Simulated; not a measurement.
# Ge2Ca4O8, a composed functional: a self-consistent calculation at fixed positions

Program: an electronic-structure code (development build), plane waves with its own PAW datasets. The cell is a known structure type with other elements put in, at an estimated volume. It was generated, and needn't be a real material.

## Input

Lengths are in Å, energies in eV and positions fractional. Keys for the starting density, mixing and convergence are left out.

```yaml
crystal:
  lattice:
    - [5.574876, 0.0, 0.0]
    - [0.0, 9.335432, 0.0]
    - [0.0, 0.0, 3.226201]
  atoms:
    - { symbol: Ge, position: [0.0, 0.0, 0.0] }
    - { symbol: Ge, position: [0.5, 0.5, 0.0] }
    - { symbol: Ca, position: [0.073, 0.3175, 0.5] }
    - { symbol: Ca, position: [0.927, 0.6825, 0.5] }
    - { symbol: Ca, position: [0.573, 0.1825, 0.5] }
    - { symbol: Ca, position: [0.427, 0.8175, 0.5] }
    - { symbol: O, position: [0.2379, 0.0492, 0.5] }
    - { symbol: O, position: [0.7621, 0.9508, 0.5] }
    - { symbol: O, position: [0.7379, 0.4508, 0.5] }
    - { symbol: O, position: [0.2621, 0.5492, 0.5] }
    - { symbol: O, position: [0.3611, 0.3009, 0.0] }
    - { symbol: O, position: [0.6389, 0.6991, 0.0] }
    - { symbol: O, position: [0.8611, 0.1991, 0.0] }
    - { symbol: O, position: [0.1389, 0.8009, 0.0] }
kpoints:
  mp_grid: { grid: [3, 2, 6], shift: [0.0, 0.0, 0.0] }
magnetization:
  spin_polarized: false
scf:
  occupations: { method: gaussian, width: 0.1976 }
  lower_state_search: "off"
hamiltonian:
  pseudopotentials: { kind: paw }
  xc:
    exchange: { pbe: { weight: 1.0, kappa: 0.962, mu: 0.21 } }
    correlation: lyp
basis:
  ecutwfc: 420
```

## Result

- Free energy: -20408.3219 eV per cell, -1457.7373 eV per atom (its zero depends on the PAW datasets)
- Energy extrapolated to zero smearing: -20408.3219 eV per cell
- Valence electrons: 116
- k-points at the start of the run: 16
- Spin: not polarised

Electrons near each atom are the smooth valence density's integral over a sphere (radii in Å: Ge 1.40, Ca 1.40, O 0.95). The spheres may overlap, only waves up to 11 Å⁻¹ are summed, and the values aren't ionic charges.

| Atom | Electrons |
|---|---|
| Ge 1 | 13.09 |
| Ge 2 | 13.09 |
| Ca 3 | 8.81 |
| Ca 4 | 8.81 |
| Ca 5 | 8.81 |
| Ca 6 | 8.81 |
| O 7 | 5.66 |
| O 8 | 5.66 |
| O 9 | 5.66 |
| O 10 | 5.66 |
| O 11 | 5.73 |
| O 12 | 5.73 |
| O 13 | 5.73 |
| O 14 | 5.73 |

Long-wave Fourier components of the smooth valence density, as its integral over the cell times exp(-iG·r), in electrons:

| h k l | d, Å | Re | Im |
|---|---|---|---|
| 1 1 0 | 4.786 | 18.0 | 0.00 |
| 1 -1 0 | 4.786 | 18.0 | 0.00 |
| 0 2 0 | 4.668 | 2.99 | 0.00 |
| 1 2 0 | 3.579 | 6.35 | 0.00 |
| 1 -2 0 | 3.579 | -6.35 | 0.00 |
| 0 0 1 | 3.226 | -4.57 | 0.00 |
| 2 0 0 | 2.787 | 11.0 | 0.00 |
| 1 3 0 | 2.717 | 27.6 | 0.00 |
| 1 -3 0 | 2.717 | 27.6 | 0.00 |
| 1 1 1 | 2.675 | 27.7 | 0.00 |
| 1 1 -1 | 2.675 | 27.7 | 0.00 |
| 1 -1 1 | 2.675 | 27.7 | 0.00 |
| 1 -1 -1 | 2.675 | 27.7 | 0.00 |
| 2 1 0 | 2.671 | 0.09 | 0.00 |

This state isn't known to be the ground state.
